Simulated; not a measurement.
# H4Ti2Fe2, PBE0: a self-consistent calculation at fixed positions

Program: an electronic-structure code (development build), plane waves with its own PAW datasets. The cell is strained, with displaced atoms. It was generated, and needn't be a real material.

## Input

Lengths are in Å, energies in eV and positions fractional. Keys for the starting density, mixing and convergence are left out.

```yaml
crystal:
  lattice:
    - [4.605101, 0.012815, -0.032911]
    - [-0.551202, 4.65913, 0.014136]
    - [-0.019818, 0.006146, 2.787031]
  atoms:
    - { symbol: H, position: [0.014918, 0.989895, 0.956135] }
    - { symbol: Ti, position: [0.264831, 0.265073, 0.479027] }
    - { symbol: Ti, position: [0.697718, 0.768952, 0.497458] }
    - { symbol: H, position: [0.450377, 0.998775, 0.968791] }
    - { symbol: H, position: [0.973405, 0.51725, 0.537912] }
    - { symbol: H, position: [0.510966, 0.493861, 0.00671] }
    - { symbol: Fe, position: [0.17356, 0.715302, 0.010677] }
    - { symbol: Fe, position: [0.82738, 0.281729, 0.019648] }
kpoints:
  mp_grid: { grid: [3, 3, 4], shift: [0, 0, 0] }
magnetization:
  spin_polarized: false
scf:
  occupations: { method: fermi_dirac }
hamiltonian:
  pseudopotentials: { kind: paw }
  xc: pbe0
basis:
  ecutwfc: 420
```

## Result

The hybrid ran on the mesh above. Its free energy and density were then corrected to a 4×4×6 mesh, by adding the change that a PBE run showed between the two meshes.

- Free energy: -14019.4591 eV per cell, -1752.4324 eV per atom (its zero depends on the PAW datasets)
- Valence electrons: 60
- k-points at the start of the run: 19
- Spin: not polarised

Electrons near each atom are the smooth valence density's integral over a sphere (radii in Å: H 0.66, Ti 1.40, Fe 1.40). The spheres may overlap, only waves up to 11 Å⁻¹ are summed, and the values aren't ionic charges.

| Atom | Electrons |
|---|---|
| H 1 | 0.77 |
| Ti 2 | 11.26 |
| Ti 3 | 11.13 |
| H 4 | 0.69 |
| H 5 | 0.75 |
| H 6 | 0.72 |
| Fe 7 | 16.49 |
| Fe 8 | 16.35 |

Long-wave Fourier components of the smooth valence density, as its integral over the cell times exp(-iG·r), in electrons:

| h k l | d, Å | Re | Im |
|---|---|---|---|
| 0 1 0 | 4.661 | -5.54 | 0.05 |
| 1 0 0 | 4.574 | 8.96 | -0.65 |
| 1 -1 0 | 3.470 | -8.53 | 3.25 |
| 1 1 0 | 3.092 | 3.50 | -0.34 |
| 0 0 1 | 2.787 | 9.59 | -2.72 |
| 0 1 1 | 2.397 | -4.51 | 0.57 |
| 1 0 -1 | 2.394 | 10.7 | 0.48 |
| 0 1 -1 | 2.387 | -1.98 | -0.65 |
| 1 0 1 | 2.366 | 10.3 | -0.67 |
| 0 2 0 | 2.330 | -26.8 | 2.13 |
| 2 0 0 | 2.287 | -18.9 | -2.02 |
| 1 -1 -1 | 2.187 | -26.9 | -3.03 |
| 1 -2 0 | 2.180 | 1.02 | 0.81 |
| 1 -1 1 | 2.158 | -25.9 | -1.41 |

This state isn't known to be the ground state.
